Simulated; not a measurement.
# Sn2Lu2Ag2, r2SCAN +U: a self-consistent calculation at fixed positions

Program: an electronic-structure code (development build), plane waves with its own PAW datasets. The cell is strained, with displaced atoms. It was generated, and needn't be a real material.

## Input

Lengths are in Å, energies in eV and positions fractional. Keys for the starting density, mixing and convergence are left out.

```yaml
crystal:
  lattice:
    - [4.474551, -0.024693, -0.011549]
    - [-2.25866, 3.945162, -0.020698]
    - [-0.01802, -0.047694, 7.303222]
  atoms:
    - { symbol: Sn, position: [0.340325, 0.666018, 0.275259] }
    - { symbol: Sn, position: [0.661399, 0.336585, 0.7759] }
    - { symbol: Lu, position: [0.988183, 0.991122, 0.997951] }
    - { symbol: Lu, position: [0.997185, 0.98946, 0.502823] }
    - { symbol: Ag, position: [0.335002, 0.673334, 0.682115] }
    - { symbol: Ag, position: [0.668214, 0.343023, 0.18518] }
kpoints:
  mp_grid: { grid: [5, 5, 3], shift: [0.5, 0.5, 0.0] }
magnetization:
  spin_polarized: false
scf:
  occupations: { method: fermi_dirac, width: 0.024 }
  lower_state_search: "off"
hamiltonian:
  pseudopotentials: { kind: paw }
  xc: r2scan
  hubbard:
    projectors: all-electron-ortho-atomic
    sites: [{ species: Lu, l: f, u_eff: 6.75 }]
basis:
  ecutwfc: 500
```

## Result

- Free energy: -56775.5846 eV per cell, -9462.5974 eV per atom (its zero depends on the PAW datasets)
- Energy extrapolated to zero smearing: -56775.5841 eV per cell
- Valence electrons: 116
- k-points at the start of the run: 38
- Spin: not polarised

Electrons near each atom are the smooth valence density's integral over a sphere (radii in Å: Sn 1.40, Lu 1.40, Ag 1.40). The spheres may overlap, only waves up to 11 Å⁻¹ are summed, and the values aren't ionic charges.

| Atom | Electrons |
|---|---|
| Sn 1 | 12.53 |
| Sn 2 | 12.54 |
| Lu 3 | 22.84 |
| Lu 4 | 22.85 |
| Ag 5 | 18.36 |
| Ag 6 | 18.35 |

Eigenvalues of the Hubbard occupation matrices (for one spin):

- Lu 3 4f: 1.00 1.00 1.00 1.00 1.00 1.00 1.00
- Lu 4 4f: 1.00 1.00 1.00 1.00 1.00 1.00 1.00

Long-wave Fourier components of the smooth valence density, as the integral over the cell of the density times exp(-iG·r), in electrons:

| h k l | d, Å | Re | Im |
|---|---|---|---|
| 0 0 1 | 7.303 | -0.26 | 0.56 |
| 0 1 0 | 3.932 | 13.9 | 3.26 |
| 1 -1 0 | 3.908 | 15.5 | -1.22 |
| 1 0 0 | 3.871 | 13.6 | 2.01 |
| 0 0 2 | 3.651 | 0.61 | -15.3 |
| 0 1 -1 | 3.482 | 5.83 | -14.1 |
| 1 -1 1 | 3.448 | -5.37 | -11.4 |
| 0 1 1 | 3.443 | -6.65 | -10.8 |
| 1 -1 -1 | 3.442 | 6.44 | -10.9 |
| 1 0 -1 | 3.436 | -6.41 | 12.8 |
| 1 0 1 | 3.405 | 6.74 | 13.7 |
| 0 1 -2 | 2.694 | 46.3 | -4.36 |
| 1 0 -2 | 2.671 | 47.2 | -4.79 |
| 1 -1 2 | 2.671 | 45.6 | 6.19 |

This state isn't known to be the ground state.
